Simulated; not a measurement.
# Ba2VO6B, PBE +U: a self-consistent calculation at fixed positions

Program: an electronic-structure code (development build), plane waves with its own PAW datasets. The cell is a known structure type with other elements put in, at an estimated volume. It was generated, and needn't be a real material.

## Input

Lengths are in Å, energies in eV and positions fractional. Keys for the starting density, mixing and convergence are left out.

```yaml
crystal:
  lattice:
    - [0.0, 3.96539064, 3.96539064]
    - [3.96539064, 0.0, 3.96539064]
    - [3.96539064, 3.96539064, 0.0]
  atoms:
    - { symbol: Ba, position: [0.25, 0.25, 0.25] }
    - { symbol: Ba, position: [0.75, 0.75, 0.75] }
    - { symbol: V, position: [0.0, 0.0, 0.0], spin: 1.0 }
    - { symbol: O, position: [0.738, 0.262, 0.262] }
    - { symbol: O, position: [0.262, 0.738, 0.262] }
    - { symbol: O, position: [0.262, 0.738, 0.738] }
    - { symbol: O, position: [0.738, 0.262, 0.738] }
    - { symbol: O, position: [0.262, 0.262, 0.738] }
    - { symbol: O, position: [0.738, 0.738, 0.262] }
    - { symbol: B, position: [0.5, 0.5, 0.5] }
kpoints:
  mp_grid: { grid: [4, 4, 4], shift: [0.0, 0.0, 0.0] }
magnetization:
  spin_polarized: true
scf:
  occupations: { method: fermi_dirac }
  lower_state_search: "off"
hamiltonian:
  pseudopotentials: { kind: paw }
  xc: pbe
  hubbard:
    projectors: all-electron-ortho-atomic
    sites: [{ species: V, l: d, u_eff: 6.27 }, { species: O, l: p, u_eff: 0.0 }]
    v: [{ species: [V, O], l: [d, p], v: 1.35, r_cut: 2.493 }]
basis:
  ecutwfc: 420
```

## Result

- Free energy: -18372.3995 eV per cell, -1837.2400 eV per atom (its zero depends on the PAW datasets)
- Valence electrons: 72
- Spin: collinear
- Total spin moment of the cell: about 0.0 μB

Electrons near each atom are the smooth valence density's integral over a sphere (radii in Å: Ba 1.40, V 1.40, O 0.95, B 1.15). The spheres may overlap, only waves up to 11 Å⁻¹ are summed, and the values aren't ionic charges. The spin moments are the program's own, from other spheres that don't overlap.

| Atom | Electrons | Spin moment, μB |
|---|---|---|
| Ba 1 | 7.45 | 0.00 |
| Ba 2 | 7.45 | 0.00 |
| V 3 | 12.22 | 0.18 |
| O 4 | 5.60 | -0.03 |
| O 5 | 5.60 | -0.03 |
| O 6 | 5.60 | -0.03 |
| O 7 | 5.60 | -0.03 |
| O 8 | 5.60 | -0.03 |
| O 9 | 5.60 | -0.03 |
| B 10 | 2.37 | 0.00 |

Long-wave Fourier components of the smooth valence density, as its integral over the cell times exp(-iG·r), in electrons:

| h k l | d, Å | Re | Im |
|---|---|---|---|
| 0 0 1 | 4.579 | 5.94 | 0.00 |
| 0 1 0 | 4.579 | 5.94 | 0.00 |
| 1 0 0 | 4.579 | 5.94 | 0.00 |
| 1 1 1 | 4.579 | 5.94 | 0.00 |
| 0 1 1 | 3.965 | 11.0 | 0.00 |
| 1 0 1 | 3.965 | 11.0 | 0.00 |
| 1 1 0 | 3.965 | 11.0 | 0.00 |
| 0 1 -1 | 2.804 | 6.18 | 0.00 |
| 1 0 -1 | 2.804 | 6.18 | 0.00 |
| 1 1 2 | 2.804 | 6.18 | 0.00 |
| 1 2 1 | 2.804 | 6.18 | 0.00 |
| 1 -1 0 | 2.804 | 6.18 | 0.00 |
| 2 1 1 | 2.804 | 6.18 | 0.00 |
| 0 1 2 | 2.391 | 6.67 | 0.00 |

A later search on this cell and these settings reached a state 2.2 meV per atom lower, so the state above isn't the ground state.
